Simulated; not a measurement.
# I2O8Rb2, PBE: a self-consistent calculation at fixed positions

Program: an electronic-structure code (development build), plane waves with its own PAW datasets. The cell is a slab in vacuum. It was generated, and needn't be a real material.

## Input

Lengths are in Å, energies in eV and positions fractional. Keys for the starting density, mixing and convergence are left out.

```yaml
crystal:
  lattice:
    - [5.774526, 0.0, 0.0]
    - [2.897574, 10.802046, 0.0]
    - [0.0, 0.0, 14.683053]
  atoms:
    - { symbol: I, position: [0.806786, 0.39514, 0.18622] }
    - { symbol: I, position: [0.386523, 0.2285, 0.013609] }
    - { symbol: O, position: [0.291765, 0.183209, 0.117166] }
    - { symbol: O, position: [0.531088, 0.504558, 0.212643] }
    - { symbol: O, position: [0.433076, 0.373706, 0.01674] }
    - { symbol: O, position: [0.796333, 0.835644, 0.033221] }
    - { symbol: O, position: [0.894009, 0.432719, 0.08366] }
    - { symbol: O, position: [0.868676, 0.684032, 0.219197] }
    - { symbol: O, position: [0.753024, 0.249443, 0.183972] }
    - { symbol: O, position: [0.385062, 0.790025, 0.162617] }
    - { symbol: Rb, position: [0.202048, 0.609047, 0.068396] }
    - { symbol: Rb, position: [0.983159, 0.014258, 0.126613] }
kpoints:
  mp_grid: { grid: [3, 2, 1], shift: [0.0, 0.0, 0.0] }
magnetization:
  spin_polarized: false
scf:
  occupations: { method: fermi_dirac }
  lower_state_search: "off"
hamiltonian:
  pseudopotentials: { kind: paw }
  xc: pbe
basis:
  ecutwfc: 420
```

## Result

- Free energy: -26075.3354 eV per cell, -2172.9446 eV per atom (its zero depends on the PAW datasets)
- Energy extrapolated to zero smearing: -26074.9106 eV per cell
- Valence electrons: 100
- k-points at the start of the run: 4
- Spin: not polarised

Electrons near each atom are the smooth valence density's integral over a sphere (radii in Å: I 1.40, O 0.95, Rb 1.40). The spheres may overlap, only waves up to 11 Å⁻¹ are summed, and the values aren't ionic charges.

| Atom | Electrons |
|---|---|
| I 1 | 16.77 |
| I 2 | 16.13 |
| O 3 | 5.72 |
| O 4 | 5.67 |
| O 5 | 5.75 |
| O 6 | 5.19 |
| O 7 | 5.84 |
| O 8 | 5.11 |
| O 9 | 5.77 |
| O 10 | 5.14 |
| Rb 11 | 7.46 |
| Rb 12 | 7.45 |

Long-wave Fourier components of the smooth valence density, as its integral over the cell times exp(-iG·r), in electrons:

| h k l | d, Å | Re | Im |
|---|---|---|---|
| 0 0 1 | 14.683 | 65.9 | -57.5 |
| 0 1 0 | 10.802 | -19.7 | -22.5 |
| 0 1 1 | 8.701 | -15.6 | -2.77 |
| 0 1 -1 | 8.701 | -0.12 | -34.2 |
| 0 0 2 | 7.341 | 6.48 | -55.3 |
| 0 1 2 | 6.072 | -0.46 | -0.77 |
| 0 1 -2 | 6.072 | 18.3 | -18.5 |
| 1 1 0 | 5.580 | 1.44 | 1.43 |
| 1 0 0 | 5.577 | -3.36 | 6.47 |
| 0 2 0 | 5.401 | -13.3 | 10.6 |
| 1 1 1 | 5.216 | -19.8 | 0.76 |
| 1 1 -1 | 5.216 | 7.87 | 21.7 |
| 1 0 1 | 5.214 | 9.32 | -10.5 |
| 1 0 -1 | 5.214 | -20.1 | -0.91 |

This state isn't known to be the ground state.
